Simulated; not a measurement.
# Fe2F4, PBEsol +U: a self-consistent calculation at fixed positions

Program: an electronic-structure code (development build), plane waves with its own PAW datasets. The cell is a known structure type with other elements put in, at an estimated volume. It was generated, and needn't be a real material.

## Input

Lengths are in Å, energies in eV and positions fractional. Keys for the starting density, mixing and convergence are left out.

```yaml
crystal:
  lattice:
    - [2.410694, 2.410694, 4.821388]
    - [-2.410694, 2.410694, 0.0]
    - [2.410694, 2.410694, 0.0]
  atoms:
    - { symbol: Fe, position: [0.0, 0.0, 0.0], spin: 4.0 }
    - { symbol: Fe, position: [0.5, 0.5, 0.0], spin: -4.0 }
    - { symbol: F, position: [0.25, 0.0, 0.25] }
    - { symbol: F, position: [0.75, 0.5, 0.25] }
    - { symbol: F, position: [0.25, 0.5, 0.75] }
    - { symbol: F, position: [0.75, 0.0, 0.75] }
kpoints:
  mp_grid: { grid: [4, 5, 6], shift: [0.0, 0.0, 0.0] }
magnetization:
  spin_polarized: true
scf:
  occupations: { method: fermi_dirac }
hamiltonian:
  pseudopotentials: { kind: paw }
  xc: pbesol
  hubbard:
    projectors: all-electron-ortho-atomic
    sites: [{ species: Fe, l: d, u_eff: 5.15 }]
    double_counting: amf
basis:
  ecutwfc: 420
```

## Result

- Free energy: -12105.1037 eV per cell, -2017.5173 eV per atom (its zero depends on the PAW datasets)
- Energy extrapolated to zero smearing: -12105.1037 eV per cell
- Valence electrons: 60
- k-points at the start of the run: 62 (the crystal's symmetry wasn't imposed)
- Spin: collinear, with every site's spin moment under 0.01 μB

Electrons near each atom are the smooth valence density's integral over a sphere (radii in Å: Fe 1.40, F 0.96). The spheres may overlap, only waves up to 11 Å⁻¹ are summed, and the values aren't ionic charges.

| Atom | Electrons |
|---|---|
| Fe 1 | 15.60 |
| Fe 2 | 15.60 |
| F 3 | 6.79 |
| F 4 | 6.79 |
| F 5 | 6.79 |
| F 6 | 6.79 |

Long-wave Fourier components of the smooth valence density, as the integral over the cell of the density times exp(-iG·r), in electrons:

| h k l | d, Å | Re | Im |
|---|---|---|---|
| 0 0 1 | 2.784 | 21.7 | 0.00 |
| 1 1 0 | 2.784 | 21.7 | 0.00 |
| 1 -1 0 | 2.784 | 21.7 | 0.00 |
| 2 0 1 | 2.784 | 21.7 | 0.00 |
| 1 1 1 | 2.411 | 0.78 | 0.00 |
| 1 -1 1 | 2.411 | 0.75 | 0.00 |
| 2 0 0 | 2.411 | 0.73 | 0.00 |
| 0 2 0 | 1.705 | 27.4 | 0.00 |
| 1 1 -1 | 1.705 | 27.2 | 0.00 |
| 1 -1 -1 | 1.705 | 27.4 | 0.00 |
| 2 0 2 | 1.705 | 27.4 | 0.00 |
| 3 1 1 | 1.705 | 27.4 | 0.00 |
| 3 -1 1 | 1.705 | 27.2 | 0.00 |
| 0 2 1 | 1.454 | 11.5 | 0.00 |

This state isn't known to be the ground state.
